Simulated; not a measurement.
# S8Mg2Sc4, a composed functional: a self-consistent calculation at fixed positions

Program: an electronic-structure code (development build), plane waves with its own PAW datasets. The cell is a slab in vacuum. It was generated, and needn't be a real material.

## Input

Lengths are in Å, energies in eV and positions fractional. Keys for the starting density, mixing and convergence are left out.

```yaml
crystal:
  lattice:
    - [7.713595, 0.0, 0.0]
    - [3.843289, -6.648577, 0.0]
    - [0.0, 0.0, 15.747511]
  atoms:
    - { symbol: S, position: [0.571515, 0.61196, 0.26402] }
    - { symbol: S, position: [0.8909, 0.449782, 0.045946] }
    - { symbol: S, position: [0.40855, 0.431079, 0.043914] }
    - { symbol: S, position: [0.414987, 0.928658, 0.045971] }
    - { symbol: S, position: [0.568209, 0.099825, 0.252525] }
    - { symbol: S, position: [0.918097, 0.907319, 0.061127] }
    - { symbol: S, position: [0.016982, 0.656741, 0.259695] }
    - { symbol: S, position: [0.06161, 0.106472, 0.259429] }
    - { symbol: Mg, position: [0.081189, 0.078148, 0.097193] }
    - { symbol: Mg, position: [0.385711, 0.43912, 0.214308] }
    - { symbol: Sc, position: [0.889006, 0.94967, 0.351881] }
    - { symbol: Sc, position: [0.905322, 0.413402, 0.359292] }
    - { symbol: Sc, position: [0.73355, 0.765761, 0.145358] }
    - { symbol: Sc, position: [0.385016, 0.931126, 0.352162] }
kpoints:
  mp_grid: { grid: [3, 3, 1], shift: [0.5, 0.0, 0.0] }
magnetization:
  spin_polarized: false
scf:
  occupations: { method: gaussian, width: 0.0245 }
  lower_state_search: "off"
hamiltonian:
  pseudopotentials: { kind: paw }
  xc: { exchange: { pbe: 0.83, slater: 0.17 }, correlation: vwn5 }
basis:
  ecutwfc: 420
```

## Result

- Free energy: -19741.5706 eV per cell, -1410.1122 eV per atom (its zero depends on the PAW datasets)
- Energy extrapolated to zero smearing: -19741.5663 eV per cell
- Valence electrons: 112
- k-points at the start of the run: 5
- Spin: not polarised

Electrons near each atom are the smooth valence density's integral over a sphere (radii in Å: S 1.32, Mg 1.40, Sc 1.40). The spheres may overlap, only waves up to 11 Å⁻¹ are summed, and the values aren't ionic charges.

| Atom | Electrons |
|---|---|
| S 1 | 5.37 |
| S 2 | 5.06 |
| S 3 | 4.85 |
| S 4 | 5.13 |
| S 5 | 5.36 |
| S 6 | 5.19 |
| S 7 | 5.39 |
| S 8 | 5.37 |
| Mg 9 | 9.12 |
| Mg 10 | 8.95 |
| Sc 11 | 9.43 |
| Sc 12 | 9.31 |
| Sc 13 | 9.43 |
| Sc 14 | 9.35 |

Long-wave Fourier components of the smooth valence density, as its integral over the cell times exp(-iG·r), in electrons:

| h k l | d, Å | Re | Im |
|---|---|---|---|
| 0 0 1 | 15.748 | 18.6 | -79.2 |
| 0 0 2 | 7.874 | -19.1 | -3.77 |
| 1 0 0 | 6.678 | 8.43 | 6.53 |
| 1 1 0 | 6.666 | -4.11 | -8.68 |
| 0 1 0 | 6.649 | 11.0 | 6.53 |
| 1 0 1 | 6.148 | 3.95 | -6.33 |
| 1 0 -1 | 6.148 | -6.48 | 2.02 |
| 1 1 1 | 6.139 | -3.15 | 4.83 |
| 1 1 -1 | 6.139 | 3.40 | -1.08 |
| 0 1 1 | 6.125 | 4.63 | -5.24 |
| 0 1 -1 | 6.125 | -6.05 | 7.96 |
| 0 0 3 | 5.249 | 22.8 | -11.1 |
| 1 0 2 | 5.093 | 3.67 | 2.25 |
| 1 0 -2 | 5.093 | 8.04 | -4.70 |

This state isn't known to be the ground state.
